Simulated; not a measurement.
# BaB2O5Cu, a composed functional: a self-consistent calculation at fixed positions

Program: an electronic-structure code (development build), plane waves with its own PAW datasets. The cell is a slab in vacuum. It was generated, and needn't be a real material.

## Input

Lengths are in Å, energies in eV and positions fractional. Keys for the starting density, mixing and convergence are left out.

```yaml
crystal:
  lattice:
    - [4.02917, 0.0, 0.0]
    - [0.322297, -5.672225, 0.0]
    - [0.0, 0.0, 20.99249064]
  atoms:
    - { symbol: Ba, position: [0.069933, 0.782068, 0.53544728] }
    - { symbol: B, position: [0.614368, 0.829139, 0.4049067] }
    - { symbol: B, position: [0.485136, 0.25173, 0.56738576] }
    - { symbol: O, position: [0.598676, 0.460631, 0.59509331] }
    - { symbol: O, position: [0.777207, 0.025268, 0.41757827] }
    - { symbol: O, position: [0.308648, 0.271117, 0.51325779] }
    - { symbol: O, position: [0.564332, 0.659572, 0.45008938] }
    - { symbol: O, position: [0.563723, 0.036163, 0.59443148] }
    - { symbol: Cu, position: [0.535597, 0.330133, 0.43000771] }
kpoints:
  mp_grid: { grid: [5, 3, 1], shift: [0.5, 0.5, 0.0] }
magnetization:
  spin_polarized: false
scf:
  occupations: { method: gaussian, width: 0.2312 }
  lower_state_search: "off"
hamiltonian:
  pseudopotentials: { kind: paw }
  xc:
    exchange: { pbe: { weight: 1.0, kappa: 0.609, mu: 0.2599 } }
    correlation: lda
efield:
  axis: 3
  dipole_correction: true
basis:
  ecutwfc: 420
```

## Result

- Free energy: -15924.0082 eV per cell, -1769.3342 eV per atom (its zero depends on the PAW datasets)
- Energy extrapolated to zero smearing: -15923.9243 eV per cell
- Valence electrons: 65
- k-points at the start of the run: 8
- Spin: not polarised

Electrons near each atom are the smooth valence density's integral over a sphere (radii in Å: Ba 1.40, B 1.15, O 0.95, Cu 1.40). The spheres may overlap, only waves up to 11 Å⁻¹ are summed, and the values aren't ionic charges.

| Atom | Electrons |
|---|---|
| Ba 1 | 7.33 |
| B 2 | 4.28 |
| B 3 | 5.35 |
| O 4 | 5.65 |
| O 5 | 5.79 |
| O 6 | 5.85 |
| O 7 | 5.83 |
| O 8 | 5.76 |
| Cu 9 | 18.64 |

Long-wave Fourier components of the smooth valence density, as its integral over the cell times exp(-iG·r), in electrons:

| h k l | d, Å | Re | Im |
|---|---|---|---|
| 0 0 1 | 20.992 | -58.3 | -3.81 |
| 0 0 2 | 10.496 | 40.5 | 7.35 |
| 0 0 3 | 6.997 | -17.3 | -10.2 |
| 0 1 0 | 5.672 | -4.13 | -13.2 |
| 0 1 1 | 5.476 | 1.11 | 13.0 |
| 0 1 -1 | 5.476 | 7.17 | 10.3 |
| 0 0 4 | 5.248 | -4.54 | 11.7 |
| 0 1 2 | 4.990 | 1.70 | -10.5 |
| 0 1 -2 | 4.990 | -9.75 | -4.69 |
| 0 1 3 | 4.406 | -4.10 | 6.51 |
| 0 1 -3 | 4.406 | 11.1 | -2.45 |
| 0 0 5 | 4.199 | 19.7 | -11.2 |
| 1 0 0 | 4.023 | -28.7 | 9.68 |
| 1 0 1 | 3.951 | 28.5 | -4.10 |

This state isn't known to be the ground state.
